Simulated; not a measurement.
# Sn2CaYSr2, revPBE: a self-consistent calculation at fixed positions

Program: an electronic-structure code (development build), plane waves with its own PAW datasets. The cell is a crystal's, with a point defect. It was generated, and needn't be a real material.

## Input

Lengths are in Å, energies in eV and positions fractional. Keys for the starting density, mixing and convergence are left out.

```yaml
crystal:
  lattice:
    - [2.554689, 4.414548, -0.030203]
    - [-2.428149, 4.34149, -0.112317]
    - [0.1306, -0.130869, 7.848626]
  atoms:
    - { symbol: Sn, position: [0.663362, 0.664677, 0.460108] }
    - { symbol: Sn, position: [0.35164, 0.345366, 0.977779] }
    - { symbol: Ca, position: [0.981523, 0.014879, 0.255772] }
    - { symbol: "Y", position: [0.999723, 0.006561, 0.753156] }
    - { symbol: Sr, position: [0.679331, 0.645038, 0.066853] }
    - { symbol: Sr, position: [0.351988, 0.314945, 0.565207] }
kpoints:
  mp_grid: { grid: [4, 4, 3], shift: [0.5, 0.0, 0.0] }
magnetization:
  spin_polarized: false
scf:
  occupations: { method: fermi_dirac }
  lower_state_search: "off"
hamiltonian:
  pseudopotentials: { kind: paw }
  xc: revpbe
basis:
  ecutwfc: 420
```

## Result

- Free energy: -24832.7231 eV per cell, -4138.7872 eV per atom (its zero depends on the PAW datasets)
- Energy extrapolated to zero smearing: -24832.6672 eV per cell
- Valence electrons: 69
- k-points at the start of the run: 24
- Spin: not polarised

Electrons near each atom are the smooth valence density's integral over a sphere (radii in Å: Sn 1.40, Ca 1.40, Y 1.40, Sr 1.40). The spheres may overlap, only waves up to 11 Å⁻¹ are summed, and the values aren't ionic charges.

| Atom | Electrons |
|---|---|
| Sn 1 | 12.47 |
| Sn 2 | 12.45 |
| Ca 3 | 8.48 |
| Y 4 | 8.82 |
| Sr 5 | 8.27 |
| Sr 6 | 8.26 |

Long-wave Fourier components of the smooth valence density, as its integral over the cell times exp(-iG·r), in electrons:

| h k l | d, Å | Re | Im |
|---|---|---|---|
| 0 0 1 | 7.842 | 0.11 | -0.79 |
| 1 0 0 | 4.384 | -4.17 | 2.11 |
| 1 1 0 | 4.375 | -0.20 | 0.35 |
| 0 1 0 | 4.273 | -3.57 | -1.41 |
| 0 0 2 | 3.921 | 13.2 | -0.48 |
| 1 1 -1 | 3.876 | 8.77 | 7.63 |
| 1 0 1 | 3.848 | 7.99 | -6.82 |
| 0 1 -1 | 3.826 | -8.83 | -8.03 |
| 1 0 -1 | 3.806 | -8.03 | -6.90 |
| 1 1 1 | 3.767 | -5.65 | 8.62 |
| 0 1 1 | 3.682 | 4.86 | -6.03 |
| 1 1 -2 | 2.970 | -20.6 | -0.12 |
| 0 1 -2 | 2.957 | -19.7 | -0.85 |
| 1 0 2 | 2.942 | -23.0 | 0.15 |

This state isn't known to be the ground state.
